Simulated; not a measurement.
# S2CrCu, r2SCAN50: a self-consistent calculation at fixed positions

Program: an electronic-structure code (development build), plane waves with its own PAW datasets. The cell matches entry 1537383 of the Crystallography Open Database, at 1.034 times its volume per atom.

## Input

Lengths are in Å, energies in eV and positions fractional. Keys for the starting density, mixing and convergence are left out.

```yaml
crystal:
  lattice:
    - [1.76565555, 1.0193981, 6.36080952]
    - [-1.76565555, 1.0193981, 6.36080952]
    - [0.0, -2.03880631, 6.36080952]
  atoms:
    - { symbol: S, position: [0.26, 0.26, 0.26] }
    - { symbol: Cr, position: [0.86, 0.86, 0.86], spin: 3.0 }
    - { symbol: S, position: [0.13, 0.13, 0.13] }
    - { symbol: Cu, position: [0.0, 0.0, 0.0], spin: 1.0 }
kpoints:
  mp_grid: { grid: [6, 6, 6], shift: [0, 0, 0] }
magnetization:
  spin_polarized: true
scf:
  occupations: { method: fermi_dirac }
hamiltonian:
  pseudopotentials: { kind: paw }
  xc: r2scan50
basis:
  ecutwfc: 500
```

## Result

- Free energy: -11819.4056 eV per cell, -2954.8514 eV per atom (its zero depends on the PAW datasets)
- Energy extrapolated to zero smearing: -11819.4056 eV per cell
- Valence electrons: 45
- k-points at the start of the run: 32
- Spin: collinear
- Total spin moment of the cell: about 3.0 μB

Electrons near each atom are the smooth valence density's integral over a sphere (radii in Å: S 1.32, Cr 1.40, Cu 1.40). The spheres may overlap, only waves up to 11 Å⁻¹ are summed, and the values aren't ionic charges. The spin moments are the program's own, from other spheres that don't overlap.

| Atom | Electrons | Spin moment, μB |
|---|---|---|
| S 1 | 5.65 | -0.10 |
| Cr 2 | 13.51 | 3.02 |
| S 3 | 5.54 | -0.22 |
| Cu 4 | 18.43 | 0.00 |

Long-wave Fourier components of the smooth valence density, as its integral over the cell times exp(-iG·r), in electrons:

| h k l | d, Å | Re | Im |
|---|---|---|---|
| 1 1 1 | 6.361 | 3.88 | 7.71 |
| 2 2 2 | 3.180 | 18.1 | -4.21 |
| 0 1 0 | 3.020 | 22.4 | 2.58 |
| 1 0 0 | 3.020 | 22.4 | 2.58 |
| 0 0 1 | 3.020 | 22.4 | 2.58 |
| 0 1 1 | 2.912 | 10.1 | 6.82 |
| 1 1 0 | 2.912 | 10.1 | 6.82 |
| 1 0 1 | 2.912 | 10.1 | 6.82 |
| 1 2 1 | 2.575 | 5.82 | -3.30 |
| 2 1 1 | 2.575 | 5.82 | -3.30 |
| 1 1 2 | 2.575 | 5.82 | -3.30 |
| 2 2 1 | 2.386 | 9.27 | -7.70 |
| 1 2 2 | 2.386 | 9.27 | -7.70 |
| 2 1 2 | 2.386 | 9.27 | -7.70 |

This state isn't known to be the ground state. A hybrid can settle in a wrong state on a partly filled d or f shell, so these values are doubtful.
